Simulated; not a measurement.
# Zr3Sn, PBE: a self-consistent calculation at fixed positions

Program: an electronic-structure code (development build), plane waves with its own PAW datasets. The cell is a known structure type with other elements put in, at an estimated volume. It was generated, and needn't be a real material.

## Input

Lengths are in Å, energies in eV and positions fractional. Keys for the starting density, mixing and convergence are left out.

```yaml
crystal:
  lattice:
    - [4.482501, 0.0, 0.0]
    - [0.0, 4.482501, 0.0]
    - [0.0, 0.0, 4.482501]
  atoms:
    - { symbol: Zr, position: [0.0, 0.5, 0.5] }
    - { symbol: Zr, position: [0.5, 0.0, 0.5] }
    - { symbol: Zr, position: [0.5, 0.5, 0.0] }
    - { symbol: Sn, position: [0.0, 0.0, 0.0] }
kpoints:
  mp_grid: { grid: [4, 4, 4], shift: [0.5, 0.5, 0.5] }
magnetization:
  spin_polarized: false
scf:
  occupations: { method: fermi_dirac }
  lower_state_search: "off"
hamiltonian:
  pseudopotentials: { kind: paw }
  xc: pbe
basis:
  ecutwfc: 420
```

## Result

- Free energy: -18577.2451 eV per cell, -4644.3113 eV per atom (its zero depends on the PAW datasets)
- Energy extrapolated to zero smearing: -18577.1554 eV per cell
- Valence electrons: 50
- k-points at the start of the run: 4
- Spin: not polarised

Electrons near each atom are the smooth valence density's integral over a sphere (radii in Å: Zr 1.40, Sn 1.40). The spheres may overlap, only waves up to 11 Å⁻¹ are summed, and the values aren't ionic charges.

| Atom | Electrons |
|---|---|
| Zr 1 | 10.07 |
| Zr 2 | 10.07 |
| Zr 3 | 10.07 |
| Sn 4 | 12.41 |

Long-wave Fourier components of the smooth valence density, as the integral over the cell of the density times exp(-iG·r), in electrons:

| h k l | d, Å | Re | Im |
|---|---|---|---|
| 0 0 1 | 4.482 | 2.14 | 0.00 |
| 0 1 0 | 4.482 | 2.14 | 0.00 |
| 1 0 0 | 4.482 | 2.14 | 0.00 |
| 0 1 1 | 3.170 | 2.36 | 0.00 |
| 0 1 -1 | 3.170 | 2.36 | 0.00 |
| 1 0 1 | 3.170 | 2.36 | 0.00 |
| 1 0 -1 | 3.170 | 2.36 | 0.00 |
| 1 1 0 | 3.170 | 2.36 | 0.00 |
| 1 -1 0 | 3.170 | 2.36 | 0.00 |
| 1 1 1 | 2.588 | 21.7 | 0.00 |
| 1 1 -1 | 2.588 | 21.7 | 0.00 |
| 1 -1 1 | 2.588 | 21.7 | 0.00 |
| 1 -1 -1 | 2.588 | 21.7 | 0.00 |
| 0 0 2 | 2.241 | 17.7 | 0.00 |

This state isn't known to be the ground state.
